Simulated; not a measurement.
# SnTaO3, r2SCAN: a self-consistent calculation at fixed positions

Program: an electronic-structure code (development build), plane waves with its own PAW datasets. The cell matches entry 9009943 of the Crystallography Open Database, at 0.995 times its volume per atom.

## Input

Lengths are in Å, energies in eV and positions fractional. Keys for the starting density, mixing and convergence are left out.

```yaml
crystal:
  lattice:
    - [3.87397711, 0.0, 0.0]
    - [0.0, 3.87397711, 0.0]
    - [0.0, 0.0, 3.87397711]
  atoms:
    - { symbol: Sn, position: [0.0, 0.0, 0.0] }
    - { symbol: Ta, position: [0.5, 0.5, 0.5] }
    - { symbol: O, position: [0.0, 0.5, 0.5] }
    - { symbol: O, position: [0.5, 0.0, 0.5] }
    - { symbol: O, position: [0.5, 0.5, 0.0] }
kpoints:
  mp_grid: { grid: [5, 5, 5], shift: [0.5, 0.5, 0.5] }
magnetization:
  spin_polarized: false
scf:
  occupations: { method: fermi_dirac, width: 0.0125 }
  lower_state_search: "off"
hamiltonian:
  pseudopotentials: { kind: paw }
  xc: r2scan
basis:
  ecutwfc: 500
```

## Result

- Free energy: -17690.4581 eV per cell, -3538.0916 eV per atom (its zero depends on the PAW datasets)
- Energy extrapolated to zero smearing: -17690.4568 eV per cell
- Valence electrons: 45
- k-points at the start of the run: 10
- Spin: not polarised

Electrons near each atom are the smooth valence density's integral over a sphere (radii in Å: Sn 1.40, Ta 1.40, O 0.95). The spheres may overlap, only waves up to 11 Å⁻¹ are summed, and the values aren't ionic charges.

| Atom | Electrons |
|---|---|
| Sn 1 | 11.99 |
| Ta 2 | 12.52 |
| O 3 | 5.88 |
| O 4 | 5.88 |
| O 5 | 5.88 |

Long-wave Fourier components of the smooth valence density, as its integral over the cell times exp(-iG·r), in electrons:

| h k l | d, Å | Re | Im |
|---|---|---|---|
| 0 0 1 | 3.874 | -3.70 | 0.00 |
| 0 1 0 | 3.874 | -3.70 | 0.00 |
| 1 0 0 | 3.874 | -3.70 | 0.00 |
| 0 1 1 | 2.739 | 9.09 | 0.00 |
| 0 1 -1 | 2.739 | 9.09 | 0.00 |
| 1 0 1 | 2.739 | 9.09 | 0.00 |
| 1 0 -1 | 2.739 | 9.09 | 0.00 |
| 1 1 0 | 2.739 | 9.09 | 0.00 |
| 1 -1 0 | 2.739 | 9.09 | 0.00 |
| 1 1 1 | 2.237 | 12.3 | 0.00 |
| 1 1 -1 | 2.237 | 12.3 | 0.00 |
| 1 -1 1 | 2.237 | 12.3 | 0.00 |
| 1 -1 -1 | 2.237 | 12.3 | 0.00 |
| 0 0 2 | 1.937 | 17.1 | 0.00 |

This state isn't known to be the ground state.
